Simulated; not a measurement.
# Cl8VSr6, r2SCAN: a self-consistent calculation at fixed positions

Program: an electronic-structure code (development build), plane waves with its own PAW datasets. The cell is a known structure type with other elements put in, at an estimated volume. It was generated, and needn't be a real material.

## Input

Lengths are in Å, energies in eV and positions fractional. Keys for the starting density, mixing and convergence are left out.

```yaml
crystal:
  lattice:
    - [0.0, 5.72134, 5.72134]
    - [5.72134, 0.0, 5.72134]
    - [5.72134, 5.72134, 0.0]
  atoms:
    - { symbol: Cl, position: [0.25, 0.25, 0.25] }
    - { symbol: Cl, position: [0.75, 0.75, 0.75] }
    - { symbol: V, position: [0.0, 0.0, 0.0] }
    - { symbol: Sr, position: [0.5, 0.0, 0.0] }
    - { symbol: Sr, position: [0.5, 0.0, 0.5] }
    - { symbol: Sr, position: [0.0, 0.5, 0.5] }
    - { symbol: Sr, position: [0.0, 0.5, 0.0] }
    - { symbol: Sr, position: [0.5, 0.5, 0.0] }
    - { symbol: Sr, position: [0.0, 0.0, 0.5] }
    - { symbol: Cl, position: [0.755, 0.245, 0.245] }
    - { symbol: Cl, position: [0.245, 0.755, 0.245] }
    - { symbol: Cl, position: [0.245, 0.755, 0.755] }
    - { symbol: Cl, position: [0.755, 0.245, 0.755] }
    - { symbol: Cl, position: [0.245, 0.245, 0.755] }
    - { symbol: Cl, position: [0.755, 0.755, 0.245] }
kpoints:
  mp_grid: { grid: [3, 3, 3], shift: [0.0, 0.0, 0.0] }
magnetization:
  spin_polarized: false
scf:
  occupations: { method: fermi_dirac, width: 0.0962 }
  lower_state_search: "off"
hamiltonian:
  pseudopotentials: { kind: paw }
  xc: r2scan
basis:
  ecutwfc: 500
```

## Result

- Free energy: -32940.6211 eV per cell, -2196.0414 eV per atom (its zero depends on the PAW datasets)
- Energy extrapolated to zero smearing: -32940.4959 eV per cell
- Valence electrons: 129
- k-points at the start of the run: 4
- Spin: not polarised

Electrons near each atom are the smooth valence density's integral over a sphere (radii in Å: Cl 1.28, V 1.40, Sr 1.40). The spheres may overlap, only waves up to 11 Å⁻¹ are summed, and the values aren't ionic charges.

| Atom | Electrons |
|---|---|
| Cl 1 | 6.37 |
| Cl 2 | 6.37 |
| V 3 | 11.77 |
| Sr 4 | 8.16 |
| Sr 5 | 8.16 |
| Sr 6 | 8.16 |
| Sr 7 | 8.16 |
| Sr 8 | 8.16 |
| Sr 9 | 8.16 |
| Cl 10 | 6.31 |
| Cl 11 | 6.31 |
| Cl 12 | 6.31 |
| Cl 13 | 6.31 |
| Cl 14 | 6.31 |
| Cl 15 | 6.31 |

Long-wave Fourier components of the smooth valence density, as its integral over the cell times exp(-iG·r), in electrons:

| h k l | d, Å | Re | Im |
|---|---|---|---|
| 0 0 1 | 6.606 | 12.8 | 0.00 |
| 0 1 0 | 6.606 | 12.8 | 0.00 |
| 1 0 0 | 6.606 | 12.8 | 0.00 |
| 1 1 1 | 6.606 | 12.8 | 0.00 |
| 0 1 1 | 5.721 | -3.97 | 0.00 |
| 1 0 1 | 5.721 | -3.97 | 0.00 |
| 1 1 0 | 5.721 | -3.97 | 0.00 |
| 1 2 1 | 4.046 | -2.39 | 0.00 |
| 2 1 1 | 4.046 | -2.39 | 0.00 |
| 0 1 -1 | 4.046 | -2.39 | 0.00 |
| 1 0 -1 | 4.046 | -2.39 | 0.00 |
| 1 1 2 | 4.046 | -2.39 | 0.00 |
| 1 -1 0 | 4.046 | -2.39 | 0.00 |
| 0 1 2 | 3.450 | 8.87 | 0.00 |

This state isn't known to be the ground state.
